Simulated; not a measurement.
# RhO3H6, r2SCAN: a self-consistent calculation at fixed positions

Program: an electronic-structure code (development build), plane waves with its own PAW datasets. The system is an isolated atom, molecule or cluster in a periodic box.

## Input

Lengths are in Å, energies in eV and positions fractional. Keys for the starting density, mixing and convergence are left out.

```yaml
crystal:
  lattice:
    - [14.728013, 0.0, 0.0]
    - [0.0, 14.728013, 0.0]
    - [0.0, 0.0, 14.728013]
  atoms:
    - { symbol: Rh, position: [0.5, 0.5, 0.5] }
    - { symbol: O, position: [0.628330485, 0.5, 0.5] }
    - { symbol: H, position: [0.667847018, 0.5, 0.55268871] }
    - { symbol: H, position: [0.667847018, 0.5, 0.44731129] }
    - { symbol: O, position: [0.435834758, 0.61113746, 0.5] }
    - { symbol: H, position: [0.416076491, 0.645359781, 0.55268871] }
    - { symbol: H, position: [0.416076491, 0.645359781, 0.44731129] }
    - { symbol: O, position: [0.435834758, 0.38886254, 0.5] }
    - { symbol: H, position: [0.416076491, 0.354640219, 0.55268871] }
    - { symbol: H, position: [0.416076491, 0.354640219, 0.44731129] }
kpoints:
  mp_grid: { grid: [1, 1, 1], shift: [0.0, 0.0, 0.0] }
magnetization:
  spin_polarized: false
scf:
  occupations: { method: methfessel_paxton, width: 0.0612 }
  lower_state_search: "off"
hamiltonian:
  pseudopotentials: { kind: paw }
  xc: r2scan
total_charge: 1
basis:
  ecutwfc: 500
```

## Result

- Free energy: -8206.0236 eV per cell, -820.6024 eV per atom (its zero depends on the PAW datasets)
- Energy extrapolated to zero smearing: -8206.0149 eV per cell
- Valence electrons: 40
- k-points at the start of the run: 1
- Spin: not polarised

Electrons near each atom are the smooth valence density's integral over a sphere (radii in Å: Rh 1.40, O 0.95, H 0.66). The spheres may overlap, only waves up to 11 Å⁻¹ are summed, and the values aren't ionic charges.

| Atom | Electrons |
|---|---|
| Rh 1 | 16.79 |
| O 2 | 6.09 |
| H 3 | 1.03 |
| H 4 | 1.03 |
| O 5 | 6.09 |
| H 6 | 1.03 |
| H 7 | 1.03 |
| O 8 | 6.09 |
| H 9 | 1.03 |
| H 10 | 1.03 |

Long-wave Fourier components of the smooth valence density, as its integral over the cell times exp(-iG·r), in electrons:

| h k l | d, Å | Re | Im |
|---|---|---|---|
| 0 0 1 | 14.728 | -39.1 | 0.00 |
| 0 1 0 | 14.728 | -35.3 | 0.00 |
| 1 0 0 | 14.728 | -35.3 | -0.56 |
| 0 1 1 | 10.414 | 34.6 | 0.00 |
| 0 1 -1 | 10.414 | 34.6 | 0.00 |
| 1 0 1 | 10.414 | 34.6 | 0.55 |
| 1 0 -1 | 10.414 | 34.6 | 0.55 |
| 1 1 0 | 10.414 | 31.2 | -1.05 |
| 1 -1 0 | 10.414 | 31.2 | -1.05 |
| 1 1 1 | 8.503 | -30.5 | 1.03 |
| 1 1 -1 | 8.503 | -30.5 | 1.03 |
| 1 -1 1 | 8.503 | -30.5 | 1.03 |
| 1 -1 -1 | 8.503 | -30.5 | 1.03 |
| 0 0 2 | 7.364 | 36.5 | 0.00 |

This state isn't known to be the ground state.
